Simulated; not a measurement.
# Ho2Te8Cs2, a composed functional: a self-consistent calculation at fixed positions

Program: an electronic-structure code (development build), plane waves with its own PAW datasets. The cell is a slab in vacuum. It was generated, and needn't be a real material.

## Input

Lengths are in Å, energies in eV and positions fractional. Keys for the starting density, mixing and convergence are left out.

```yaml
crystal:
  lattice:
    - [6.811813, 0.0, 0.0]
    - [-0.130739, 9.022901, 0.0]
    - [0.0, 0.0, 22.66837886]
  atoms:
    - { symbol: Ho, position: [0.251247, 0.49787, 0.51552406] }
    - { symbol: Ho, position: [0.757532, 0.494855, 0.37658061] }
    - { symbol: Te, position: [0.06777, 0.306019, 0.62194296] }
    - { symbol: Te, position: [0.560664, 0.309147, 0.56127923] }
    - { symbol: Te, position: [0.378249, 0.310438, 0.41971459] }
    - { symbol: Te, position: [0.883612, 0.328146, 0.47699265] }
    - { symbol: Te, position: [0.354225, 0.671108, 0.62502833] }
    - { symbol: Te, position: [0.864852, 0.690622, 0.56132785] }
    - { symbol: Te, position: [0.11283, 0.702784, 0.41294953] }
    - { symbol: Te, position: [0.594315, 0.696881, 0.47961698] }
    - { symbol: Cs, position: [0.228962, 0.002516, 0.51703577] }
    - { symbol: Cs, position: [0.733555, 0.993388, 0.37497168] }
kpoints:
  mp_grid: { grid: [3, 2, 1], shift: [0.0, 0.0, 0.0] }
magnetization:
  spin_polarized: false
scf:
  occupations: { method: fermi_dirac }
  lower_state_search: "off"
hamiltonian:
  pseudopotentials: { kind: paw }
  xc: { exchange: { rpw86: 0.41, slater: 0.59 }, correlation: pbe }
efield:
  axis: 3
  dipole_correction: true
  amplitude: 0.004
basis:
  ecutwfc: 420
```

## Result

- Free energy: -88464.8535 eV per cell, -7372.0711 eV per atom (its zero depends on the PAW datasets)
- Energy extrapolated to zero smearing: -88464.0317 eV per cell
- Valence electrons: 188
- k-points at the start of the run: 4
- Spin: not polarised

Electrons near each atom are the smooth valence density's integral over a sphere (radii in Å: Ho 1.40, Te 1.40, Cs 1.40). The spheres may overlap, only waves up to 11 Å⁻¹ are summed, and the values aren't ionic charges.

| Atom | Electrons |
|---|---|
| Ho 1 | 19.02 |
| Ho 2 | 18.94 |
| Te 3 | 13.89 |
| Te 4 | 13.97 |
| Te 5 | 14.09 |
| Te 6 | 14.11 |
| Te 7 | 13.91 |
| Te 8 | 14.02 |
| Te 9 | 14.07 |
| Te 10 | 14.16 |
| Cs 11 | 6.68 |
| Cs 12 | 6.66 |

Long-wave Fourier components of the smooth valence density, as its integral over the cell times exp(-iG·r), in electrons:

| h k l | d, Å | Re | Im |
|---|---|---|---|
| 0 0 1 | 22.668 | -161 | -3.77 |
| 0 0 2 | 11.334 | 95.6 | 5.71 |
| 0 1 0 | 9.023 | -68.8 | -0.18 |
| 0 1 1 | 8.383 | 60.1 | 1.58 |
| 0 1 -1 | 8.383 | 58.3 | -0.80 |
| 0 0 3 | 7.556 | -25.3 | -4.71 |
| 0 1 2 | 7.059 | -36.9 | -2.83 |
| 0 1 -2 | 7.059 | -34.2 | 1.33 |
| 1 0 0 | 6.811 | 0.81 | -3.33 |
| 1 0 1 | 6.523 | 19.2 | 4.82 |
| 1 0 -1 | 6.523 | -18.5 | 3.48 |
| 1 0 2 | 5.838 | -26.7 | -6.44 |
| 1 0 -2 | 5.838 | 20.4 | -5.27 |
| 0 1 3 | 5.793 | 10.8 | 2.61 |

This state isn't known to be the ground state.
